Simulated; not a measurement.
# Lu2Zn4, PBE: a self-consistent calculation at fixed positions

Program: an electronic-structure code (development build), plane waves with its own PAW datasets. The cell is a known structure type with other elements put in, then strained and with its atoms displaced. It was generated, and needn't be a real material.

## Input

Lengths are in Å, energies in eV and positions fractional. Keys for the starting density, mixing and convergence are left out.

```yaml
crystal:
  lattice:
    - [-0.073821, 3.883085, 3.829897]
    - [3.70448, -0.134964, 3.89104]
    - [3.628204, 3.867953, -0.058689]
  atoms:
    - { symbol: Lu, position: [0.985167, 0.045547, 0.014745] }
    - { symbol: Lu, position: [0.225544, 0.261599, 0.229958] }
    - { symbol: Zn, position: [0.646634, 0.651203, 0.567912] }
    - { symbol: Zn, position: [0.137267, 0.60485, 0.595874] }
    - { symbol: Zn, position: [0.640042, 0.584806, 0.111957] }
    - { symbol: Zn, position: [0.60369, 0.105697, 0.661868] }
kpoints:
  mp_grid: { grid: [4, 4, 4], shift: [0.0, 0.0, 0.5] }
magnetization:
  spin_polarized: false
scf:
  occupations: { method: fermi_dirac }
  lower_state_search: "off"
hamiltonian:
  pseudopotentials: { kind: paw }
  xc: pbe
basis:
  ecutwfc: 420
```

## Result

- Free energy: -42742.1982 eV per cell, -7123.6997 eV per atom (its zero depends on the PAW datasets)
- Energy extrapolated to zero smearing: -42742.1374 eV per cell
- Valence electrons: 98
- k-points at the start of the run: 32
- Spin: not polarised

Electrons near each atom are the smooth valence density's integral over a sphere (radii in Å: Lu 1.40, Zn 1.40). The spheres may overlap, only waves up to 11 Å⁻¹ are summed, and the values aren't ionic charges.

| Atom | Electrons |
|---|---|
| Lu 1 | 22.92 |
| Lu 2 | 22.87 |
| Zn 3 | 11.32 |
| Zn 4 | 11.33 |
| Zn 5 | 11.40 |
| Zn 6 | 11.33 |

Long-wave Fourier components of the smooth valence density, as its integral over the cell times exp(-iG·r), in electrons:

| h k l | d, Å | Re | Im |
|---|---|---|---|
| 0 1 0 | 4.538 | 3.70 | -13.2 |
| 1 0 0 | 4.448 | 9.69 | -4.18 |
| 0 0 1 | 4.418 | 8.01 | -10.4 |
| 1 1 1 | 4.334 | 4.68 | -2.63 |
| 1 0 1 | 3.939 | 1.06 | -5.18 |
| 1 1 0 | 3.889 | -4.54 | -5.12 |
| 0 1 1 | 3.701 | 1.31 | -8.06 |
| 0 1 -1 | 2.811 | 31.8 | -15.2 |
| 1 -1 0 | 2.752 | 30.5 | 8.68 |
| 2 1 1 | 2.726 | 30.8 | 4.38 |
| 1 0 -1 | 2.681 | 30.5 | 5.92 |
| 1 2 1 | 2.681 | 27.8 | -0.28 |
| 1 1 2 | 2.646 | 29.8 | -4.83 |
| 1 -1 1 | 2.406 | 25.2 | -24.7 |

This state isn't known to be the ground state.
